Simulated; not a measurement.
# Er3Si2Ce, a composed functional: a self-consistent calculation at fixed positions

Program: an electronic-structure code (development build), plane waves with its own PAW datasets. The cell is a known structure type with other elements put in, at an estimated volume. It was generated, and needn't be a real material.

## Input

Lengths are in Å, energies in eV and positions fractional. Keys for the starting density, mixing and convergence are left out.

```yaml
crystal:
  lattice:
    - [3.21747, 5.572818, 0.0]
    - [-3.21747, 5.572818, 0.0]
    - [0.0, 0.0, 3.482342]
  atoms:
    - { symbol: Er, position: [0.5, 0.5, 0.5] }
    - { symbol: Er, position: [0.5, 0.0, 0.5] }
    - { symbol: Er, position: [0.0, 0.5, 0.5] }
    - { symbol: Si, position: [0.3333, 0.3334, 0.0] }
    - { symbol: Si, position: [0.6666, 0.6667, 0.0] }
    - { symbol: Ce, position: [0.0, 0.0, 0.0] }
kpoints:
  mp_grid: { grid: [3, 3, 5], shift: [0.0, 0.0, 0.5] }
magnetization:
  spin_polarized: false
scf:
  occupations: { method: fermi_dirac, width: 0.0278 }
  lower_state_search: "off"
hamiltonian:
  pseudopotentials: { kind: paw }
  xc: { exchange: { slater: 0.78, rpw86: 0.22 }, correlation: vwn5 }
basis:
  ecutwfc: 420
```

## Result

- Free energy: -43536.1246 eV per cell, -7256.0208 eV per atom (its zero depends on the PAW datasets)
- Energy extrapolated to zero smearing: -43536.0555 eV per cell
- Valence electrons: 86
- k-points at the start of the run: 12
- Spin: not polarised

Electrons near each atom are the smooth valence density's integral over a sphere (radii in Å: Er 1.40, Si 1.40, Ce 1.40). The spheres may overlap, only waves up to 11 Å⁻¹ are summed, and the values aren't ionic charges.

| Atom | Electrons |
|---|---|
| Er 1 | 20.53 |
| Er 2 | 20.53 |
| Er 3 | 20.53 |
| Si 4 | 3.93 |
| Si 5 | 3.93 |
| Ce 6 | 9.36 |

Long-wave Fourier components of the smooth valence density, as its integral over the cell times exp(-iG·r), in electrons:

| h k l | d, Å | Re | Im |
|---|---|---|---|
| 0 1 0 | 5.573 | -13.2 | 0.00 |
| 1 0 0 | 5.573 | -13.2 | 0.00 |
| 1 1 0 | 5.573 | -13.2 | 0.00 |
| 0 0 1 | 3.482 | -38.8 | 0.00 |
| 1 -1 0 | 3.217 | -7.15 | 0.00 |
| 1 2 0 | 3.217 | -7.15 | 0.00 |
| 2 1 0 | 3.217 | -7.15 | 0.00 |
| 0 1 1 | 2.953 | 17.8 | 0.00 |
| 0 1 -1 | 2.953 | 17.8 | 0.00 |
| 1 0 1 | 2.953 | 17.8 | 0.00 |
| 1 0 -1 | 2.953 | 17.8 | 0.00 |
| 1 1 1 | 2.953 | 17.8 | 0.00 |
| 1 1 -1 | 2.953 | 17.8 | 0.00 |
| 0 2 0 | 2.786 | 44.6 | 0.00 |

This state isn't known to be the ground state.
